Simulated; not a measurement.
# Ga, PBE: a self-consistent calculation at fixed positions

Program: an electronic-structure code (development build), plane waves with its own PAW datasets. The system is an isolated atom, molecule or cluster in a periodic box.

## Input

Lengths are in Å, energies in eV and positions fractional. Keys for the starting density, mixing and convergence are left out.

```yaml
crystal:
  lattice:
    - [10.218679, 0.0, 0.0]
    - [0.0, 8.701017, 0.0]
    - [0.0, 0.0, 9.57389]
  atoms:
    - { symbol: Ga, position: [0.459746, 0.540166, 0.77013] }
kpoints:
  mp_grid: { grid: [1, 1, 1], shift: [0.0, 0.0, 0.0] }
magnetization:
  spin_polarized: false
scf:
  occupations: { method: fermi_dirac }
  lower_state_search: "off"
hamiltonian:
  pseudopotentials: { kind: paw }
  xc: pbe
basis:
  ecutwfc: 420
```

## Result

- Free energy: -3780.3714 eV per cell, -3780.3714 eV per atom (its zero depends on the PAW datasets)
- Energy extrapolated to zero smearing: -3780.2365 eV per cell
- Valence electrons: 13
- k-points at the start of the run: 1
- Spin: not polarised

Electrons near each atom are the smooth valence density's integral over a sphere (radii in Å: Ga 1.40). The spheres may overlap, only waves up to 11 Å⁻¹ are summed, and the values aren't ionic charges.

| Atom | Electrons |
|---|---|
| Ga 1 | 11.49 |

Long-wave Fourier components of the smooth valence density, as its integral over the cell times exp(-iG·r), in electrons:

| h k l | d, Å | Re | Im |
|---|---|---|---|
| 1 0 0 | 10.219 | -12.0 | -3.11 |
| 0 0 1 | 9.574 | 1.56 | 12.2 |
| 0 1 0 | 8.701 | -11.9 | 3.06 |
| 1 0 1 | 6.987 | 1.49 | -11.8 |
| 1 0 -1 | 6.987 | -4.39 | 11.0 |
| 1 1 0 | 6.625 | 11.8 | 0.01 |
| 1 -1 0 | 6.625 | 10.3 | 5.69 |
| 0 1 1 | 6.439 | -4.33 | -10.9 |
| 0 1 -1 | 6.439 | 1.47 | 11.6 |
| 1 1 1 | 5.448 | 1.42 | 11.2 |
| 1 1 -1 | 5.448 | 1.43 | -11.2 |
| 1 -1 1 | 5.448 | -4.17 | 10.5 |
| 1 -1 -1 | 5.448 | 6.66 | -9.10 |
| 2 0 0 | 5.109 | 9.68 | 5.37 |

This state isn't known to be the ground state.
